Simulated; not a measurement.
# LaF3Al, a composed functional +U: a self-consistent calculation at fixed positions

Program: an electronic-structure code (development build), plane waves with its own PAW datasets. The cell is a known structure type with other elements put in, then strained and with its atoms displaced. It was generated, and needn't be a real material.

## Input

Lengths are in Å, energies in eV and positions fractional. Keys for the starting density, mixing and convergence are left out.

```yaml
crystal:
  lattice:
    - [3.917355, 0.012233, 0.032135]
    - [0.012233, 3.990905, 0.016614]
    - [0.032135, 0.016614, 3.866762]
  atoms:
    - { symbol: La, position: [0.49627, 0.503862, 0.502853] }
    - { symbol: F, position: [0.511076, 0.978709, 0.99507] }
    - { symbol: F, position: [0.044309, 0.507174, 0.000266] }
    - { symbol: F, position: [0.985675, 0.998888, 0.50839] }
    - { symbol: Al, position: [0.988893, 0.001166, 0.004383] }
kpoints:
  mp_grid: { grid: [5, 5, 5], shift: [0.5, 0.0, 0.5] }
magnetization:
  spin_polarized: false
scf:
  occupations: { method: fermi_dirac }
  lower_state_search: "off"
hamiltonian:
  pseudopotentials: { kind: paw }
  xc: { exchange: { pbe: 0.11, rpw86: 0.89 }, correlation: pbe }
  hubbard:
    projectors: all-electron-ortho-atomic
    sites: [{ species: La, l: f, u_eff: 3.3 }]
basis:
  ecutwfc: 420
```

## Result

- Free energy: -9291.3608 eV per cell, -1858.2722 eV per atom (its zero depends on the PAW datasets)
- Energy extrapolated to zero smearing: -9291.3012 eV per cell
- Valence electrons: 35
- k-points at the start of the run: 63
- Spin: not polarised

Electrons near each atom are the smooth valence density's integral over a sphere (radii in Å: La 1.40, F 0.96, Al 1.40). The spheres may overlap, only waves up to 11 Å⁻¹ are summed, and the values aren't ionic charges.

| Atom | Electrons |
|---|---|
| La 1 | 8.40 |
| F 2 | 6.80 |
| F 3 | 6.78 |
| F 4 | 6.80 |
| Al 5 | 3.19 |

Eigenvalues of the Hubbard occupation matrices (for one spin):

- La 1 4f: 0.01 0.01 0.01 0.01 0.01 0.01 0.01

Long-wave Fourier components of the smooth valence density, as its integral over the cell times exp(-iG·r), in electrons:

| h k l | d, Å | Re | Im |
|---|---|---|---|
| 0 1 0 | 3.991 | 1.06 | 1.21 |
| 1 0 0 | 3.917 | 0.96 | -0.74 |
| 0 0 1 | 3.866 | 1.26 | 0.55 |
| 1 1 0 | 2.804 | -1.05 | 1.82 |
| 0 1 1 | 2.788 | -1.43 | 1.13 |
| 1 -1 0 | 2.787 | -1.17 | 2.88 |
| 1 0 1 | 2.775 | -1.60 | -1.38 |
| 0 1 -1 | 2.765 | -1.44 | 0.41 |
| 1 0 -1 | 2.729 | -1.65 | -1.42 |
| 1 1 1 | 2.289 | -15.4 | 0.85 |
| 1 -1 1 | 2.267 | -15.4 | 1.62 |
| 1 -1 -1 | 2.255 | -15.2 | 1.32 |
| 1 1 -1 | 2.251 | -15.1 | 0.57 |
| 0 2 0 | 1.995 | 13.2 | 0.68 |

This state isn't known to be the ground state.
